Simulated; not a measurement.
# Fe2Tl4, a composed functional: a self-consistent calculation at fixed positions

Program: an electronic-structure code (development build), plane waves with its own PAW datasets. The cell is a known structure type with other elements put in, at an estimated volume. It was generated, and needn't be a real material.

## Input

Lengths are in Å, energies in eV and positions fractional. Keys for the starting density, mixing and convergence are left out.

```yaml
crystal:
  lattice:
    - [5.802473, 0.0, 0.0]
    - [0.0, 6.713589, 0.0]
    - [0.0, 0.0, 3.319485]
  atoms:
    - { symbol: Fe, position: [0.0, 0.0, 0.0] }
    - { symbol: Fe, position: [0.5, 0.5, 0.5] }
    - { symbol: Tl, position: [0.1634, 0.3723, 0.0] }
    - { symbol: Tl, position: [0.8366, 0.6277, 0.0] }
    - { symbol: Tl, position: [0.6634, 0.1277, 0.5] }
    - { symbol: Tl, position: [0.3366, 0.8723, 0.5] }
kpoints:
  mp_grid: { grid: [3, 3, 5], shift: [0.5, 0.0, 0.5] }
magnetization:
  spin_polarized: false
scf:
  occupations: { method: cold, width: 0.1632 }
  lower_state_search: "off"
hamiltonian:
  pseudopotentials: { kind: paw }
  xc: { exchange: r2scan, correlation: pbe }
basis:
  ecutwfc: 500
```

## Result

- Free energy: -54790.0721 eV per cell, -9131.6787 eV per atom (its zero depends on the PAW datasets)
- Energy extrapolated to zero smearing: -54790.0916 eV per cell
- Valence electrons: 84
- k-points at the start of the run: 12
- Spin: not polarised

Electrons near each atom are the smooth valence density's integral over a sphere (radii in Å: Fe 1.40, Tl 1.40). The spheres may overlap, only waves up to 11 Å⁻¹ are summed, and the values aren't ionic charges.

| Atom | Electrons |
|---|---|
| Fe 1 | 15.54 |
| Fe 2 | 15.54 |
| Tl 3 | 11.46 |
| Tl 4 | 11.46 |
| Tl 5 | 11.46 |
| Tl 6 | 11.46 |

Long-wave Fourier components of the smooth valence density, as its integral over the cell times exp(-iG·r), in electrons:

| h k l | d, Å | Re | Im |
|---|---|---|---|
| 1 1 0 | 4.390 | 13.6 | 0.00 |
| 1 -1 0 | 4.390 | 13.6 | 0.00 |
| 0 2 0 | 3.357 | 23.2 | 0.00 |
| 0 1 1 | 2.976 | 3.76 | 0.00 |
| 0 1 -1 | 2.976 | 3.76 | 0.00 |
| 1 2 0 | 2.906 | 22.7 | 0.00 |
| 1 -2 0 | 2.906 | -22.7 | 0.00 |
| 2 0 0 | 2.901 | 10.2 | 0.00 |
| 1 0 1 | 2.881 | 36.1 | 0.00 |
| 1 0 -1 | 2.881 | 36.1 | 0.00 |
| 2 1 0 | 2.663 | -15.3 | 0.00 |
| 2 -1 0 | 2.663 | 15.3 | 0.00 |
| 1 1 1 | 2.648 | -14.6 | 0.00 |
| 1 1 -1 | 2.648 | -14.6 | 0.00 |

This state isn't known to be the ground state.
